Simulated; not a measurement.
# Ag4Ge4Ca2, r2SCAN with spin-orbit coupling: a self-consistent calculation at fixed positions

Program: an electronic-structure code (development build), plane waves with its own PAW datasets. The cell is strained, with displaced atoms. It was generated, and needn't be a real material.

## Input

Lengths are in Å, energies in eV and positions fractional. Keys for the starting density, mixing and convergence are left out.

```yaml
crystal:
  lattice:
    - [0.051586, 8.437839, -0.427818]
    - [4.239741, 0.025793, -0.095754]
    - [2.25362, 2.392336, -5.4189]
  atoms:
    - { symbol: Ag, position: [0.371547, 0.270458, 0.48095] }
    - { symbol: Ag, position: [0.865685, 0.240108, 0.523917] }
    - { symbol: Ag, position: [0.137704, 0.769769, 0.503435] }
    - { symbol: Ag, position: [0.619693, 0.762195, 0.517337] }
    - { symbol: Ge, position: [0.192463, 0.405989, 0.213712] }
    - { symbol: Ge, position: [0.706831, 0.417628, 0.210339] }
    - { symbol: Ge, position: [0.280193, 0.649868, 0.767606] }
    - { symbol: Ge, position: [0.818926, 0.648874, 0.775335] }
    - { symbol: Ca, position: [0.994925, 0.028643, 0.011766] }
    - { symbol: Ca, position: [0.494584, 0.018147, 0.002604] }
kpoints:
  mp_grid: { grid: [3, 5, 4], shift: [0.5, 0.5, 0.5] }
magnetization:
  noncollinear: true
  spin_orbit: true
scf:
  occupations: { method: fermi_dirac, width: 0.0122 }
hamiltonian:
  pseudopotentials: { kind: paw_fr }
  xc: r2scan
basis:
  ecutwfc: 500
```

## Result

- Free energy: -51229.8485 eV per cell, -5122.9849 eV per atom (its zero depends on the PAW datasets)
- Energy extrapolated to zero smearing: -51229.8478 eV per cell
- Valence electrons: 152
- k-points at the start of the run: 30
- Spin: spinor wavefunctions, with every site's spin moment under 0.01 μB

Electrons near each atom are the smooth valence density's integral over a sphere (radii in Å: Ag 1.40, Ge 1.40, Ca 1.40). The spheres may overlap, only waves up to 11 Å⁻¹ are summed, and the values aren't ionic charges.

| Atom | Electrons |
|---|---|
| Ag 1 | 18.32 |
| Ag 2 | 18.36 |
| Ag 3 | 18.42 |
| Ag 4 | 18.23 |
| Ge 5 | 13.23 |
| Ge 6 | 13.25 |
| Ge 7 | 13.35 |
| Ge 8 | 13.37 |
| Ca 9 | 8.48 |
| Ca 10 | 8.42 |

Long-wave Fourier components of the smooth valence density, as its integral over the cell times exp(-iG·r), in electrons:

| h k l | d, Å | Re | Im |
|---|---|---|---|
| 1 0 0 | 7.541 | 2.21 | -1.55 |
| 1 0 1 | 5.662 | -0.45 | 5.00 |
| 0 0 1 | 5.240 | -40.5 | 2.38 |
| 2 0 1 | 4.045 | -12.9 | -1.08 |
| 0 1 1 | 3.990 | -25.5 | 2.76 |
| 0 1 0 | 3.868 | -16.5 | 4.19 |
| 1 1 1 | 3.793 | -4.71 | 0.60 |
| 2 0 0 | 3.771 | -25.2 | 0.48 |
| 1 -1 0 | 3.714 | -1.68 | 1.19 |
| 1 0 -1 | 3.608 | 4.70 | -1.33 |
| 1 -1 -1 | 3.310 | 0.91 | 1.81 |
| 1 1 0 | 3.222 | 1.56 | 1.06 |
| 2 1 1 | 2.997 | -1.25 | -2.04 |
| 2 -1 0 | 2.970 | -2.21 | 5.47 |

This state isn't known to be the ground state.
